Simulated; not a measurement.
# PbVO3, PBE: a self-consistent calculation at fixed positions

Program: an electronic-structure code (development build), plane waves with its own PAW datasets. The cell is strained, with displaced atoms. It was generated, and needn't be a real material.

## Input

Lengths are in Å, energies in eV and positions fractional. Keys for the starting density, mixing and convergence are left out.

```yaml
crystal:
  lattice:
    - [3.75377, -0.018439, 0.029034]
    - [-0.018439, 3.706708, -0.013695]
    - [0.035696, -0.016837, 4.538782]
  atoms:
    - { symbol: Pb, position: [0.000214, 0.013058, 0.004912] }
    - { symbol: V, position: [0.504746, 0.49806, 0.571096] }
    - { symbol: O, position: [0.514802, 0.504233, 0.203715] }
    - { symbol: O, position: [0.506267, 0.992788, 0.672376] }
    - { symbol: O, position: [0.999296, 0.488628, 0.691139] }
kpoints:
  mp_grid: { grid: [5, 5, 4], shift: [0.0, 0.5, 0.0] }
magnetization:
  spin_polarized: false
scf:
  occupations: { method: fermi_dirac }
  lower_state_search: "off"
hamiltonian:
  pseudopotentials: { kind: paw }
  xc: pbe
basis:
  ecutwfc: 420
```

## Result

- Free energy: -16522.7217 eV per cell, -3304.5443 eV per atom (its zero depends on the PAW datasets)
- Energy extrapolated to zero smearing: -16522.6572 eV per cell
- Valence electrons: 45
- k-points at the start of the run: 51
- Spin: not polarised

Electrons near each atom are the smooth valence density's integral over a sphere (radii in Å: Pb 1.40, V 1.40, O 0.95). The spheres may overlap, only waves up to 11 Å⁻¹ are summed, and the values aren't ionic charges.

| Atom | Electrons |
|---|---|
| Pb 1 | 11.97 |
| V 2 | 13.77 |
| O 3 | 5.71 |
| O 4 | 5.75 |
| O 5 | 5.74 |

Long-wave Fourier components of the smooth valence density, as the integral over the cell of the density times exp(-iG·r), in electrons:

| h k l | d, Å | Re | Im |
|---|---|---|---|
| 0 0 1 | 4.538 | -2.02 | 8.65 |
| 1 0 0 | 3.753 | -5.29 | 0.95 |
| 0 1 0 | 3.707 | -5.34 | -0.83 |
| 1 0 1 | 2.915 | 13.9 | 0.48 |
| 0 1 -1 | 2.881 | 12.4 | -0.70 |
| 1 0 -1 | 2.870 | 13.5 | -0.88 |
| 0 1 1 | 2.861 | 12.8 | -0.17 |
| 1 -1 0 | 2.650 | 9.83 | 0.56 |
| 1 1 0 | 2.624 | 9.70 | -1.49 |
| 1 -1 1 | 2.305 | 2.81 | -6.99 |
| 1 1 1 | 2.278 | 3.24 | -7.60 |
| 1 -1 -1 | 2.273 | 3.90 | 7.62 |
| 0 0 2 | 2.269 | 1.79 | -12.8 |
| 1 1 -1 | 2.266 | 3.39 | 6.87 |

This state isn't known to be the ground state.
